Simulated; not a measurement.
# Se2C2, LDA with spin-orbit coupling: a self-consistent calculation at fixed positions

Program: an electronic-structure code (development build), plane waves with its own PAW datasets. The cell is a known structure type with other elements put in, at an estimated volume. It was generated, and needn't be a real material.

## Input

Lengths are in Å, energies in eV and positions fractional. Keys for the starting density, mixing and convergence are left out.

```yaml
crystal:
  lattice:
    - [1.711887, 2.965073, 0.0]
    - [-1.711887, 2.965073, 0.0]
    - [0.0, 0.0, 5.187252]
  atoms:
    - { symbol: Se, position: [0.3333, 0.3334, 0.25] }
    - { symbol: Se, position: [0.6666, 0.6667, 0.75] }
    - { symbol: C, position: [0.0, 0.0, 0.0] }
    - { symbol: C, position: [0.0, 0.0, 0.5] }
kpoints:
  mp_grid: { grid: [6, 6, 4], shift: [0.0, 0.0, 0.0] }
magnetization:
  noncollinear: true
  spin_orbit: true
scf:
  occupations: { method: fermi_dirac }
hamiltonian:
  pseudopotentials: { kind: paw_fr }
  xc: lda
basis:
  ecutwfc: 420
```

## Result

- Free energy: -11244.0189 eV per cell, -2811.0047 eV per atom (its zero depends on the PAW datasets)
- Energy extrapolated to zero smearing: -11243.9983 eV per cell
- Valence electrons: 40
- k-points at the start of the run: 39
- Spin: spinor wavefunctions, with every site's spin moment under 0.01 μB

Electrons near each atom are the smooth valence density's integral over a sphere (radii in Å: Se 1.40, C 1.06). The spheres may overlap, only waves up to 11 Å⁻¹ are summed, and the values aren't ionic charges.

| Atom | Electrons |
|---|---|
| Se 1 | 14.93 |
| Se 2 | 14.93 |
| C 3 | 3.35 |
| C 4 | 3.35 |

Long-wave Fourier components of the smooth valence density, as its integral over the cell times exp(-iG·r), in electrons:

| h k l | d, Å | Re | Im |
|---|---|---|---|
| 0 1 0 | 2.965 | -6.30 | 0.00 |
| 1 0 0 | 2.965 | -6.30 | 0.00 |
| 1 1 0 | 2.965 | -6.29 | 0.00 |
| 0 0 2 | 2.594 | -15.7 | 0.00 |
| 0 1 1 | 2.574 | -16.8 | 0.01 |
| 0 1 -1 | 2.574 | 16.8 | -0.01 |
| 1 0 1 | 2.574 | -16.8 | -0.01 |
| 1 0 -1 | 2.574 | 16.8 | 0.01 |
| 1 1 1 | 2.574 | 16.8 | 0.00 |
| 1 1 -1 | 2.574 | -16.8 | 0.00 |
| 0 1 2 | 1.952 | 9.65 | 0.00 |
| 0 1 -2 | 1.952 | 9.65 | 0.00 |
| 1 0 2 | 1.952 | 9.65 | 0.00 |
| 1 0 -2 | 1.952 | 9.65 | 0.00 |

This state isn't known to be the ground state.
